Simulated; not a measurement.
# LaRe3, r2SCAN: a self-consistent calculation at fixed positions

Program: an electronic-structure code (development build), plane waves with its own PAW datasets. The cell is a known structure type with other elements put in, at an estimated volume. It was generated, and needn't be a real material.

## Input

Lengths are in Å, energies in eV and positions fractional. Keys for the starting density, mixing and convergence are left out.

```yaml
crystal:
  lattice:
    - [4.143479, 0.0, 0.0]
    - [0.0, 4.143479, 0.0]
    - [0.0, 0.0, 4.143479]
  atoms:
    - { symbol: La, position: [0.0, 0.0, 0.0] }
    - { symbol: Re, position: [0.0, 0.5, 0.5] }
    - { symbol: Re, position: [0.5, 0.0, 0.5] }
    - { symbol: Re, position: [0.5, 0.5, 0.0] }
kpoints:
  mp_grid: { grid: [4, 4, 4], shift: [0.5, 0.5, 0.5] }
magnetization:
  spin_polarized: false
scf:
  occupations: { method: fermi_dirac }
  lower_state_search: "off"
hamiltonian:
  pseudopotentials: { kind: paw }
  xc: r2scan
basis:
  ecutwfc: 500
```

## Result

- Free energy: -38902.0177 eV per cell, -9725.5044 eV per atom (its zero depends on the PAW datasets)
- Energy extrapolated to zero smearing: -38901.8650 eV per cell
- Valence electrons: 56
- k-points at the start of the run: 4
- Spin: not polarised

Electrons near each atom are the smooth valence density's integral over a sphere (radii in Å: La 1.40, Re 1.40). The spheres may overlap, only waves up to 11 Å⁻¹ are summed, and the values aren't ionic charges.

| Atom | Electrons |
|---|---|
| La 1 | 8.81 |
| Re 2 | 13.66 |
| Re 3 | 13.66 |
| Re 4 | 13.66 |

Long-wave Fourier components of the smooth valence density, as its integral over the cell times exp(-iG·r), in electrons:

| h k l | d, Å | Re | Im |
|---|---|---|---|
| 0 0 1 | 4.144 | -4.40 | 0.00 |
| 0 1 0 | 4.144 | -4.40 | 0.00 |
| 1 0 0 | 4.144 | -4.40 | 0.00 |
| 0 1 1 | 2.930 | -4.15 | 0.00 |
| 0 1 -1 | 2.930 | -4.15 | 0.00 |
| 1 0 1 | 2.930 | -4.15 | 0.00 |
| 1 0 -1 | 2.930 | -4.15 | 0.00 |
| 1 1 0 | 2.930 | -4.15 | 0.00 |
| 1 -1 0 | 2.930 | -4.15 | 0.00 |
| 1 1 1 | 2.392 | 20.9 | 0.00 |
| 1 1 -1 | 2.392 | 20.9 | 0.00 |
| 1 -1 1 | 2.392 | 20.9 | 0.00 |
| 1 -1 -1 | 2.392 | 20.9 | 0.00 |
| 0 0 2 | 2.072 | 16.0 | 0.00 |

This state isn't known to be the ground state.
